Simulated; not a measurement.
# Mo6FeSi, PBE: a self-consistent calculation at fixed positions

Program: an electronic-structure code (development build), plane waves with its own PAW datasets. The cell is a known structure type with other elements put in, then strained and with its atoms displaced. It was generated, and needn't be a real material.

## Input

Lengths are in Å, energies in eV and positions fractional. Keys for the starting density, mixing and convergence are left out.

```yaml
crystal:
  lattice:
    - [5.579551, 0.001104, -0.04892]
    - [-2.78882, 4.819849, 0.008561]
    - [-2.832971, 1.589919, 4.970504]
  atoms:
    - { symbol: Mo, position: [0.415805, 0.970154, 0.250833] }
    - { symbol: Mo, position: [0.029934, 0.195963, 0.252515] }
    - { symbol: Mo, position: [0.81862, 0.57428, 0.264592] }
    - { symbol: Mo, position: [0.581713, 0.009362, 0.760178] }
    - { symbol: Mo, position: [0.970256, 0.802997, 0.753736] }
    - { symbol: Mo, position: [0.201236, 0.417647, 0.745065] }
    - { symbol: Fe, position: [0.488528, 0.495296, 0.491053] }
    - { symbol: Si, position: [0.010856, 0.993052, 0.005979] }
kpoints:
  mp_grid: { grid: [4, 4, 4], shift: [0.5, 0.5, 0.5] }
magnetization:
  spin_polarized: false
scf:
  occupations: { method: fermi_dirac }
  lower_state_search: "off"
hamiltonian:
  pseudopotentials: { kind: paw }
  xc: pbe
basis:
  ecutwfc: 420
```

## Result

- Free energy: -34841.8196 eV per cell, -4355.2275 eV per atom (its zero depends on the PAW datasets)
- Energy extrapolated to zero smearing: -34841.6300 eV per cell
- Valence electrons: 104
- k-points at the start of the run: 32
- Spin: not polarised

Electrons near each atom are the smooth valence density's integral over a sphere (radii in Å: Mo 1.40, Fe 1.40, Si 1.40). The spheres may overlap, only waves up to 11 Å⁻¹ are summed, and the values aren't ionic charges.

| Atom | Electrons |
|---|---|
| Mo 1 | 12.89 |
| Mo 2 | 12.76 |
| Mo 3 | 12.78 |
| Mo 4 | 12.75 |
| Mo 5 | 12.81 |
| Mo 6 | 12.77 |
| Fe 7 | 16.06 |
| Si 8 | 6.52 |

Long-wave Fourier components of the smooth valence density, as its integral over the cell times exp(-iG·r), in electrons:

| h k l | d, Å | Re | Im |
|---|---|---|---|
| 0 0 1 | 4.951 | -11.9 | -0.88 |
| 1 -1 -1 | 4.608 | -1.01 | -1.69 |
| 0 1 0 | 4.594 | -1.83 | 0.62 |
| 1 0 0 | 4.568 | -1.07 | -1.80 |
| 1 0 -1 | 4.083 | 9.60 | 1.22 |
| 0 1 1 | 4.031 | 10.0 | 1.49 |
| 1 -1 0 | 4.026 | 9.37 | 1.09 |
| 1 -1 -2 | 2.960 | 15.4 | -0.84 |
| 0 1 -1 | 2.951 | 19.0 | -0.36 |
| 1 0 1 | 2.918 | 15.2 | 0.35 |
| 2 -1 -1 | 2.789 | -7.16 | 0.19 |
| 1 1 0 | 2.785 | -7.98 | 0.67 |
| 1 -2 -1 | 2.784 | -6.35 | -0.15 |
| 1 0 -2 | 2.551 | -13.7 | 0.83 |

This state isn't known to be the ground state.
